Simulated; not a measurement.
# Ta4In4Se4Al, r2SCAN: a self-consistent calculation at fixed positions

Program: an electronic-structure code (development build), plane waves with its own PAW datasets. The cell is a known structure type with other elements put in, at an estimated volume. It was generated, and needn't be a real material.

## Input

Lengths are in Å, energies in eV and positions fractional. Keys for the starting density, mixing and convergence are left out.

```yaml
crystal:
  lattice:
    - [0.0, 5.276618, 5.276618]
    - [5.276618, 0.0, 5.276618]
    - [5.276618, 5.276618, 0.0]
  atoms:
    - { symbol: Ta, position: [0.5985, 0.5985, 0.5985] }
    - { symbol: Ta, position: [0.2045, 0.5985, 0.5985] }
    - { symbol: Ta, position: [0.5985, 0.5985, 0.2045] }
    - { symbol: Ta, position: [0.5985, 0.2045, 0.5985] }
    - { symbol: In, position: [0.86367, 0.86367, 0.86367] }
    - { symbol: In, position: [0.40899, 0.86367, 0.86367] }
    - { symbol: In, position: [0.86367, 0.86367, 0.40899] }
    - { symbol: In, position: [0.86367, 0.40899, 0.86367] }
    - { symbol: Se, position: [0.36673, 0.36673, 0.36673] }
    - { symbol: Se, position: [0.89981, 0.36673, 0.36673] }
    - { symbol: Se, position: [0.36673, 0.36673, 0.89981] }
    - { symbol: Se, position: [0.36673, 0.89981, 0.36673] }
    - { symbol: Al, position: [0.0, 0.0, 0.0] }
kpoints:
  mp_grid: { grid: [3, 3, 3], shift: [0.0, 0.0, 0.0] }
magnetization:
  spin_polarized: false
scf:
  occupations: { method: fermi_dirac }
  lower_state_search: "off"
hamiltonian:
  pseudopotentials: { kind: paw }
  xc: r2scan
basis:
  ecutwfc: 500
```

## Result

- Free energy: -84675.8018 eV per cell, -6513.5232 eV per atom (its zero depends on the PAW datasets)
- Energy extrapolated to zero smearing: -84675.5933 eV per cell
- Valence electrons: 171
- k-points at the start of the run: 4
- Spin: not polarised

Electrons near each atom are the smooth valence density's integral over a sphere (radii in Å: Ta 1.40, In 1.40, Se 1.40, Al 1.40). The spheres may overlap, only waves up to 11 Å⁻¹ are summed, and the values aren't ionic charges.

| Atom | Electrons |
|---|---|
| Ta 1 | 11.43 |
| Ta 2 | 11.43 |
| Ta 3 | 11.43 |
| Ta 4 | 11.43 |
| In 5 | 11.67 |
| In 6 | 11.67 |
| In 7 | 11.67 |
| In 8 | 11.67 |
| Se 9 | 15.31 |
| Se 10 | 15.31 |
| Se 11 | 15.31 |
| Se 12 | 15.31 |
| Al 13 | 2.32 |

Long-wave Fourier components of the smooth valence density, as its integral over the cell times exp(-iG·r), in electrons:

| h k l | d, Å | Re | Im |
|---|---|---|---|
| 0 0 1 | 6.093 | -26.1 | 4.07 |
| 0 1 0 | 6.093 | -26.1 | 4.07 |
| 1 0 0 | 6.093 | -26.1 | 4.07 |
| 1 1 1 | 6.093 | -26.1 | -4.07 |
| 0 1 1 | 5.277 | 3.29 | 0.00 |
| 1 0 1 | 5.277 | 3.29 | 0.00 |
| 1 1 0 | 5.277 | 3.29 | 0.00 |
| 0 1 -1 | 3.731 | 5.92 | 0.00 |
| 1 0 -1 | 3.731 | 5.92 | 0.00 |
| 1 1 2 | 3.731 | 5.92 | 0.00 |
| 1 -1 0 | 3.731 | 5.92 | 0.00 |
| 1 2 1 | 3.731 | 5.92 | 0.00 |
| 2 1 1 | 3.731 | 5.92 | 0.00 |
| 1 1 -1 | 3.182 | 10.7 | -4.10 |

This state isn't known to be the ground state.
